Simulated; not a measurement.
# Os2K2O2, PBE: a self-consistent calculation at fixed positions

Program: an electronic-structure code (development build), plane waves with its own PAW datasets. The cell is a known structure type with other elements put in, then strained and with its atoms displaced. It was generated, and needn't be a real material.

## Input

Lengths are in Å, energies in eV and positions fractional. Keys for the starting density, mixing and convergence are left out.

```yaml
crystal:
  lattice:
    - [0.000103, 3.32367, 0.030162]
    - [5.920862, -1.661652, 0.084028]
    - [1.549865, -0.050153, -5.660525]
  atoms:
    - { symbol: Os, position: [0.376688, 0.735929, 0.836885] }
    - { symbol: Os, position: [0.655014, 0.289466, 0.143069] }
    - { symbol: K, position: [0.146333, 0.246451, 0.639609] }
    - { symbol: K, position: [0.824843, 0.72437, 0.359516] }
    - { symbol: O, position: [0.723841, 0.510919, 0.718775] }
    - { symbol: O, position: [0.218303, 0.533564, 0.241879] }
kpoints:
  mp_grid: { grid: [6, 3, 3], shift: [0.5, 0.5, 0.0] }
magnetization:
  spin_polarized: false
scf:
  occupations: { method: fermi_dirac }
  lower_state_search: "off"
hamiltonian:
  pseudopotentials: { kind: paw }
  xc: pbe
basis:
  ecutwfc: 420
```

## Result

- Free energy: -26967.9522 eV per cell, -4494.6587 eV per atom (its zero depends on the PAW datasets)
- Energy extrapolated to zero smearing: -26967.7943 eV per cell
- Valence electrons: 62
- k-points at the start of the run: 27
- Spin: not polarised

Electrons near each atom are the smooth valence density's integral over a sphere (radii in Å: Os 1.40, K 1.40, O 0.95). The spheres may overlap, only waves up to 11 Å⁻¹ are summed, and the values aren't ionic charges.

| Atom | Electrons |
|---|---|
| Os 1 | 14.24 |
| Os 2 | 14.23 |
| K 3 | 8.04 |
| K 4 | 8.25 |
| O 5 | 5.52 |
| O 6 | 5.53 |

Long-wave Fourier components of the smooth valence density, as its integral over the cell times exp(-iG·r), in electrons:

| h k l | d, Å | Re | Im |
|---|---|---|---|
| 0 1 0 | 5.737 | -16.4 | 1.81 |
| 0 0 1 | 5.685 | 5.08 | 0.81 |
| 0 1 1 | 4.656 | -9.71 | 1.37 |
| 0 1 -1 | 3.615 | 6.51 | -2.92 |
| 1 0 0 | 3.196 | -6.31 | 1.86 |
| 1 -1 0 | 3.188 | -4.43 | 0.00 |
| 1 -1 -1 | 2.889 | -4.54 | -1.93 |
| 0 2 0 | 2.868 | -17.2 | -1.50 |
| 0 2 1 | 2.862 | -1.49 | 1.74 |
| 1 0 1 | 2.850 | -0.60 | -2.41 |
| 0 1 2 | 2.843 | -15.8 | -0.71 |
| 0 0 2 | 2.842 | -15.8 | -2.74 |
| 1 0 -1 | 2.726 | -16.8 | 2.34 |
| 1 -1 1 | 2.684 | -17.2 | 2.85 |

This state isn't known to be the ground state.
